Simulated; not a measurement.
# ScIr3Si2, PBE: a self-consistent calculation at fixed positions

Program: an electronic-structure code (development build), plane waves with its own PAW datasets. The cell is a known structure type with other elements put in, then strained and with its atoms displaced. It was generated, and needn't be a real material.

## Input

Lengths are in Å, energies in eV and positions fractional. Keys for the starting density, mixing and convergence are left out.

```yaml
crystal:
  lattice:
    - [5.504458, 0.054308, -0.038317]
    - [-2.705196, 4.806451, 0.007987]
    - [-0.023332, -0.007855, 3.405692]
  atoms:
    - { symbol: Sc, position: [0.005017, 0.025757, 0.009616] }
    - { symbol: Ir, position: [0.485552, 0.989621, 0.480456] }
    - { symbol: Ir, position: [0.517342, 0.493317, 0.524165] }
    - { symbol: Ir, position: [0.979705, 0.506644, 0.496271] }
    - { symbol: Si, position: [0.352265, 0.667544, 0.031375] }
    - { symbol: Si, position: [0.681306, 0.322212, 0.960625] }
kpoints:
  mp_grid: { grid: [4, 4, 5], shift: [0.0, 0.0, 0.5] }
magnetization:
  spin_polarized: false
scf:
  occupations: { method: fermi_dirac }
  lower_state_search: "off"
hamiltonian:
  pseudopotentials: { kind: paw }
  xc: pbe
basis:
  ecutwfc: 420
```

## Result

- Free energy: -39216.1222 eV per cell, -6536.0204 eV per atom (its zero depends on the PAW datasets)
- Energy extrapolated to zero smearing: -39216.0931 eV per cell
- Valence electrons: 70
- k-points at the start of the run: 42
- Spin: not polarised

Electrons near each atom are the smooth valence density's integral over a sphere (radii in Å: Sc 1.40, Ir 1.40, Si 1.40). The spheres may overlap, only waves up to 11 Å⁻¹ are summed, and the values aren't ionic charges.

| Atom | Electrons |
|---|---|
| Sc 1 | 9.32 |
| Ir 2 | 16.51 |
| Ir 3 | 16.57 |
| Ir 4 | 16.52 |
| Si 5 | 4.53 |
| Si 6 | 5.04 |

Long-wave Fourier components of the smooth valence density, as its integral over the cell times exp(-iG·r), in electrons:

| h k l | d, Å | Re | Im |
|---|---|---|---|
| 0 1 0 | 4.833 | -7.59 | -0.57 |
| 1 0 0 | 4.823 | -7.63 | 2.00 |
| 1 -1 0 | 4.743 | -7.62 | -3.26 |
| 0 0 1 | 3.405 | -23.5 | -0.27 |
| 1 1 0 | 2.804 | -1.79 | -4.22 |
| 1 0 -1 | 2.801 | 14.7 | -0.62 |
| 0 1 -1 | 2.790 | 13.7 | 1.18 |
| 1 -1 -1 | 2.779 | 13.5 | 1.69 |
| 0 1 1 | 2.778 | 14.6 | -4.28 |
| 1 0 1 | 2.763 | 13.3 | -2.25 |
| 1 -2 0 | 2.757 | -2.11 | 5.43 |
| 1 -1 1 | 2.754 | 14.5 | 6.29 |
| 2 -1 0 | 2.752 | -1.22 | 0.83 |
| 0 2 0 | 2.416 | 27.3 | -0.52 |

This state isn't known to be the ground state.
